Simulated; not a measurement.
# Mn2As2O8, a composed functional: a self-consistent calculation at fixed positions

Program: an electronic-structure code (development build), plane waves with its own PAW datasets. The cell is a known structure type with other elements put in, at an estimated volume. It was generated, and needn't be a real material.

## Input

Lengths are in Å, energies in eV and positions fractional. Keys for the starting density, mixing and convergence are left out.

```yaml
crystal:
  lattice:
    - [2.55575855, 4.42670256, 0.0]
    - [-2.55575855, 4.42670256, 0.0]
    - [0.0, 0.0, 8.36688002]
  atoms:
    - { symbol: Mn, position: [0.33333, 0.33334, 0.0625] }
    - { symbol: Mn, position: [0.66666, 0.66667, 0.5625] }
    - { symbol: As, position: [0.33333, 0.33334, 0.4365] }
    - { symbol: As, position: [0.66666, 0.66667, 0.9365] }
    - { symbol: O, position: [0.33333, 0.33334, 0.2616] }
    - { symbol: O, position: [0.66666, 0.66667, 0.7616] }
    - { symbol: O, position: [0.5109, 0.9782, 0.9954] }
    - { symbol: O, position: [0.0218, 0.4891, 0.4954] }
    - { symbol: O, position: [0.5109, 0.5109, 0.9954] }
    - { symbol: O, position: [0.4891, 0.0218, 0.4954] }
    - { symbol: O, position: [0.9782, 0.5109, 0.9954] }
    - { symbol: O, position: [0.4891, 0.4891, 0.4954] }
kpoints:
  mp_grid: { grid: [4, 4, 2], shift: [0.0, 0.0, 0.0] }
magnetization:
  spin_polarized: false
scf:
  occupations: { method: fermi_dirac }
  lower_state_search: "off"
hamiltonian:
  pseudopotentials: { kind: paw }
  xc: { exchange: r2scan, correlation: pbe }
basis:
  ecutwfc: 500
```

## Result

- Free energy: -22063.8477 eV per cell, -1838.6540 eV per atom (its zero depends on the PAW datasets)
- Energy extrapolated to zero smearing: -22063.8441 eV per cell
- Valence electrons: 108
- k-points at the start of the run: 8
- Spin: not polarised

Electrons near each atom are the smooth valence density's integral over a sphere (radii in Å: Mn 1.40, As 1.40, O 0.95). The spheres may overlap, only waves up to 11 Å⁻¹ are summed, and the values aren't ionic charges.

| Atom | Electrons |
|---|---|
| Mn 1 | 17.61 |
| Mn 2 | 17.61 |
| As 3 | 21.20 |
| As 4 | 21.20 |
| O 5 | 6.37 |
| O 6 | 6.37 |
| O 7 | 6.36 |
| O 8 | 6.36 |
| O 9 | 6.36 |
| O 10 | 6.36 |
| O 11 | 6.36 |
| O 12 | 6.36 |

Long-wave Fourier components of the smooth valence density, as its integral over the cell times exp(-iG·r), in electrons:

| h k l | d, Å | Re | Im |
|---|---|---|---|
| 1 1 0 | 4.427 | -40.3 | 0.00 |
| 0 1 0 | 4.427 | -40.3 | 0.00 |
| 1 0 0 | 4.427 | -40.3 | 0.00 |
| 0 0 2 | 4.183 | 54.4 | 2.98 |
| 1 1 1 | 3.913 | 24.3 | -2.72 |
| 1 1 -1 | 3.913 | -24.3 | -2.72 |
| 0 1 1 | 3.913 | -24.3 | 2.72 |
| 0 1 -1 | 3.913 | 24.3 | 2.72 |
| 1 0 1 | 3.913 | -24.3 | 2.72 |
| 1 0 -1 | 3.913 | 24.3 | 2.72 |
| 1 1 2 | 3.041 | -18.9 | -0.93 |
| 1 1 -2 | 3.041 | -18.9 | 0.93 |
| 0 1 2 | 3.041 | -18.9 | -0.93 |
| 0 1 -2 | 3.041 | -18.9 | 0.93 |

This state isn't known to be the ground state.
